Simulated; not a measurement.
# O3VCu, r2SCAN: a self-consistent calculation at fixed positions

Program: an electronic-structure code (development build), plane waves with its own PAW datasets. The cell is strained, with displaced atoms. It was generated, and needn't be a real material.

## Input

Lengths are in Å, energies in eV and positions fractional. Keys for the starting density, mixing and convergence are left out.

```yaml
crystal:
  lattice:
    - [4.798579, 0.005348, -0.09982]
    - [2.299974, 4.718111, -0.05607]
    - [-2.407595, 1.104606, 4.109629]
  atoms:
    - { symbol: O, position: [0.355659, 0.236317, 0.991672] }
    - { symbol: V, position: [0.185417, 0.939166, 0.848604] }
    - { symbol: O, position: [0.040434, 0.7536, 0.558085] }
    - { symbol: O, position: [0.278982, 0.784265, 0.237897] }
    - { symbol: Cu, position: [0.214478, 0.448528, 0.344455] }
kpoints:
  mp_grid: { grid: [5, 4, 5], shift: [0.0, 0.0, 0.0] }
magnetization:
  spin_polarized: false
scf:
  occupations: { method: fermi_dirac }
  lower_state_search: "off"
hamiltonian:
  pseudopotentials: { kind: paw }
  xc: r2scan
basis:
  ecutwfc: 500
```

## Result

- Free energy: -11249.5206 eV per cell, -2249.9041 eV per atom (its zero depends on the PAW datasets)
- Energy extrapolated to zero smearing: -11249.4711 eV per cell
- Valence electrons: 50
- k-points at the start of the run: 51
- Spin: not polarised

Electrons near each atom are the smooth valence density's integral over a sphere (radii in Å: O 0.95, V 1.40, Cu 1.40). The spheres may overlap, only waves up to 11 Å⁻¹ are summed, and the values aren't ionic charges.

| Atom | Electrons |
|---|---|
| O 1 | 5.45 |
| V 2 | 12.77 |
| O 3 | 5.64 |
| O 4 | 5.55 |
| Cu 5 | 18.21 |

Long-wave Fourier components of the smooth valence density, as its integral over the cell times exp(-iG·r), in electrons:

| h k l | d, Å | Re | Im |
|---|---|---|---|
| 0 1 0 | 4.551 | -4.59 | 3.78 |
| 0 0 1 | 4.061 | -2.58 | -8.61 |
| 1 0 -1 | 4.015 | 2.44 | -2.45 |
| 1 1 0 | 3.918 | 0.21 | 12.8 |
| 1 1 -1 | 3.591 | -9.17 | -20.5 |
| 1 0 0 | 3.582 | 7.85 | -33.5 |
| 0 1 1 | 3.522 | 9.88 | 13.3 |
| 0 1 -1 | 2.700 | 15.0 | -19.2 |
| 1 -1 -1 | 2.644 | -16.1 | -14.0 |
| 1 2 0 | 2.592 | 17.3 | -3.51 |
| 1 0 -2 | 2.444 | -17.9 | 4.20 |
| 2 1 -1 | 2.399 | -13.7 | -3.91 |
| 1 1 1 | 2.397 | 13.1 | -4.11 |
| 1 -1 0 | 2.311 | -0.37 | -0.22 |

This state isn't known to be the ground state.
